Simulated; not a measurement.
# Tl2Sn2, r2SCAN: a self-consistent calculation at fixed positions

Program: an electronic-structure code (development build), plane waves with its own PAW datasets. The cell is strained, with displaced atoms. It was generated, and needn't be a real material.

## Input

Lengths are in Å, energies in eV and positions fractional. Keys for the starting density, mixing and convergence are left out.

```yaml
crystal:
  lattice:
    - [5.070056, 0.042328, 0.031877]
    - [0.042328, 5.103439, -0.02434]
    - [0.027281, -0.020831, 4.314586]
  atoms:
    - { symbol: Tl, position: [0.529555, 0.45505, 0.028451] }
    - { symbol: Sn, position: [0.904562, 0.440964, 0.444432] }
    - { symbol: Sn, position: [0.491271, 0.959683, 0.460839] }
    - { symbol: Tl, position: [0.004538, 0.923931, 0.976437] }
kpoints:
  mp_grid: { grid: [4, 4, 4], shift: [0.5, 0.0, 0.0] }
magnetization:
  spin_polarized: false
scf:
  occupations: { method: fermi_dirac, width: 0.0436 }
  lower_state_search: "off"
hamiltonian:
  pseudopotentials: { kind: paw }
  xc: r2scan
basis:
  ecutwfc: 500
```

## Result

- Free energy: -34993.1416 eV per cell, -8748.2854 eV per atom (its zero depends on the PAW datasets)
- Energy extrapolated to zero smearing: -34993.1384 eV per cell
- Valence electrons: 54
- k-points at the start of the run: 32
- Spin: not polarised

Electrons near each atom are the smooth valence density's integral over a sphere (radii in Å: Tl 1.40, Sn 1.40). The spheres may overlap, only waves up to 11 Å⁻¹ are summed, and the values aren't ionic charges.

| Atom | Electrons |
|---|---|
| Tl 1 | 11.39 |
| Sn 2 | 12.22 |
| Sn 3 | 12.13 |
| Tl 4 | 11.27 |

Long-wave Fourier components of the smooth valence density, as its integral over the cell times exp(-iG·r), in electrons:

| h k l | d, Å | Re | Im |
|---|---|---|---|
| 0 1 0 | 5.103 | -0.35 | 0.58 |
| 1 0 0 | 5.069 | -1.76 | 7.29 |
| 0 0 1 | 4.314 | -1.52 | -6.35 |
| 1 1 0 | 3.627 | 1.38 | -6.21 |
| 1 -1 0 | 3.567 | -3.76 | -7.87 |
| 0 1 -1 | 3.311 | 0.39 | -0.78 |
| 1 0 1 | 3.306 | 3.72 | -0.93 |
| 0 1 1 | 3.279 | -2.48 | 5.21 |
| 1 0 -1 | 3.265 | -0.03 | -5.09 |
| 1 1 1 | 2.779 | 19.8 | 14.4 |
| 1 1 -1 | 2.773 | 25.8 | 8.47 |
| 1 -1 1 | 2.770 | 24.8 | -1.53 |
| 1 -1 -1 | 2.728 | 25.0 | -9.64 |
| 0 2 0 | 2.551 | 19.3 | 15.8 |

This state isn't known to be the ground state.
